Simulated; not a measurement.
# PtS2Ag2, PBE: a self-consistent calculation at fixed positions

Program: an electronic-structure code (development build), plane waves with its own PAW datasets. The cell is a known structure type with other elements put in, then strained and with its atoms displaced. It was generated, and needn't be a real material.

## Input

Lengths are in Å, energies in eV and positions fractional. Keys for the starting density, mixing and convergence are left out.

```yaml
crystal:
  lattice:
    - [-0.020107, 3.330813, 0.033237]
    - [5.062407, -0.030449, -0.017031]
    - [2.539653, 1.595501, -5.52172]
  atoms:
    - { symbol: Pt, position: [0.979198, 0.045564, 0.973671] }
    - { symbol: S, position: [0.34417, 0.852467, 0.306646] }
    - { symbol: S, position: [0.71264, 0.151124, 0.712536] }
    - { symbol: Ag, position: [0.283439, 0.344388, 0.301951] }
    - { symbol: Ag, position: [0.591421, 0.609742, 0.716231] }
kpoints:
  mp_grid: { grid: [6, 4, 3], shift: [0.5, 0.0, 0.5] }
magnetization:
  spin_polarized: false
scf:
  occupations: { method: fermi_dirac }
  lower_state_search: "off"
hamiltonian:
  pseudopotentials: { kind: paw }
  xc: pbe
basis:
  ecutwfc: 420
```

## Result

- Free energy: -29507.0683 eV per cell, -5901.4137 eV per atom (its zero depends on the PAW datasets)
- Energy extrapolated to zero smearing: -29507.0548 eV per cell
- Valence electrons: 68
- k-points at the start of the run: 36
- Spin: not polarised

Electrons near each atom are the smooth valence density's integral over a sphere (radii in Å: Pt 1.40, S 1.32, Ag 1.40). The spheres may overlap, only waves up to 11 Å⁻¹ are summed, and the values aren't ionic charges.

| Atom | Electrons |
|---|---|
| Pt 1 | 17.44 |
| S 2 | 5.41 |
| S 3 | 6.14 |
| Ag 4 | 17.98 |
| Ag 5 | 18.01 |

Long-wave Fourier components of the smooth valence density, as its integral over the cell times exp(-iG·r), in electrons:

| h k l | d, Å | Re | Im |
|---|---|---|---|
| 0 0 1 | 5.529 | 3.54 | 3.17 |
| 0 1 1 | 4.614 | 2.46 | -3.57 |
| 0 1 0 | 4.591 | -2.26 | -7.11 |
| 1 0 0 | 3.206 | -4.69 | -3.79 |
| 1 0 1 | 3.171 | -9.19 | -1.18 |
| 0 1 2 | 2.989 | 30.1 | 1.88 |
| 0 1 -1 | 2.970 | 26.7 | -0.47 |
| 1 -1 0 | 2.797 | 27.8 | 10.7 |
| 1 1 1 | 2.767 | 26.8 | 12.2 |
| 0 0 2 | 2.764 | -14.4 | 6.14 |
| 0 2 1 | 2.531 | 32.8 | 1.17 |
| 1 -1 -1 | 2.517 | 2.28 | -0.52 |
| 1 0 -1 | 2.496 | 30.9 | 8.19 |
| 1 1 0 | 2.487 | 6.25 | -4.22 |

This state isn't known to be the ground state.
